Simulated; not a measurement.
# CH4, a composed functional: a self-consistent calculation at fixed positions

Program: an electronic-structure code (development build), plane waves with its own PAW datasets. The system is an isolated atom, molecule or cluster in a periodic box.

## Input

Lengths are in Å, energies in eV and positions fractional. Keys for the starting density, mixing and convergence are left out.

```yaml
crystal:
  lattice:
    - [9.10236, 0.0, 0.0]
    - [0.0, 9.160623, 0.0]
    - [0.0, 0.0, 9.152571]
  atoms:
    - { symbol: C, position: [0.476976393, 0.522382808, 0.52397625] }
    - { symbol: H, position: [0.586863103, 0.523171325, 0.563115308] }
    - { symbol: H, position: [0.473424137, 0.556471674, 0.410870469] }
    - { symbol: H, position: [0.432361965, 0.410509294, 0.52726561] }
    - { symbol: H, position: [0.413136897, 0.589490706, 0.589129531] }
kpoints:
  mp_grid: { grid: [1, 1, 1], shift: [0.0, 0.0, 0.0] }
magnetization:
  spin_polarized: false
scf:
  occupations: { method: fermi_dirac }
  lower_state_search: "off"
hamiltonian:
  pseudopotentials: { kind: paw }
  xc: { exchange: r2scan, correlation: pbe }
basis:
  ecutwfc: 500
```

## Result

- Free energy: -317.1799 eV per cell, -63.4360 eV per atom (its zero depends on the PAW datasets)
- Energy extrapolated to zero smearing: -317.1799 eV per cell
- Valence electrons: 8
- k-points at the start of the run: 1
- Spin: not polarised

Electrons near each atom are the smooth valence density's integral over a sphere (radii in Å: C 1.06, H 0.66). The spheres may overlap, only waves up to 11 Å⁻¹ are summed, and the values aren't ionic charges.

| Atom | Electrons |
|---|---|
| C 1 | 4.71 |
| H 2 | 0.91 |
| H 3 | 0.89 |
| H 4 | 0.87 |
| H 5 | 0.95 |

Long-wave Fourier components of the smooth valence density, as its integral over the cell times exp(-iG·r), in electrons:

| h k l | d, Å | Re | Im |
|---|---|---|---|
| 0 1 0 | 9.161 | -7.21 | 0.99 |
| 0 0 1 | 9.153 | -7.20 | 1.09 |
| 1 0 0 | 9.102 | -7.20 | -1.09 |
| 0 1 1 | 6.475 | 6.37 | -1.80 |
| 0 1 -1 | 6.475 | 6.63 | 0.14 |
| 1 1 0 | 6.457 | 6.61 | 0.02 |
| 1 -1 0 | 6.457 | 6.39 | 1.81 |
| 1 0 1 | 6.454 | 6.61 | 0.05 |
| 1 0 -1 | 6.454 | 6.35 | 1.89 |
| 1 1 1 | 5.276 | -5.94 | 0.80 |
| 1 1 -1 | 5.276 | -5.95 | -0.93 |
| 1 -1 1 | 5.276 | -5.98 | -0.80 |
| 1 -1 -1 | 5.276 | -5.61 | -2.33 |
| 0 2 0 | 4.580 | 5.27 | -1.65 |

This state isn't known to be the ground state.
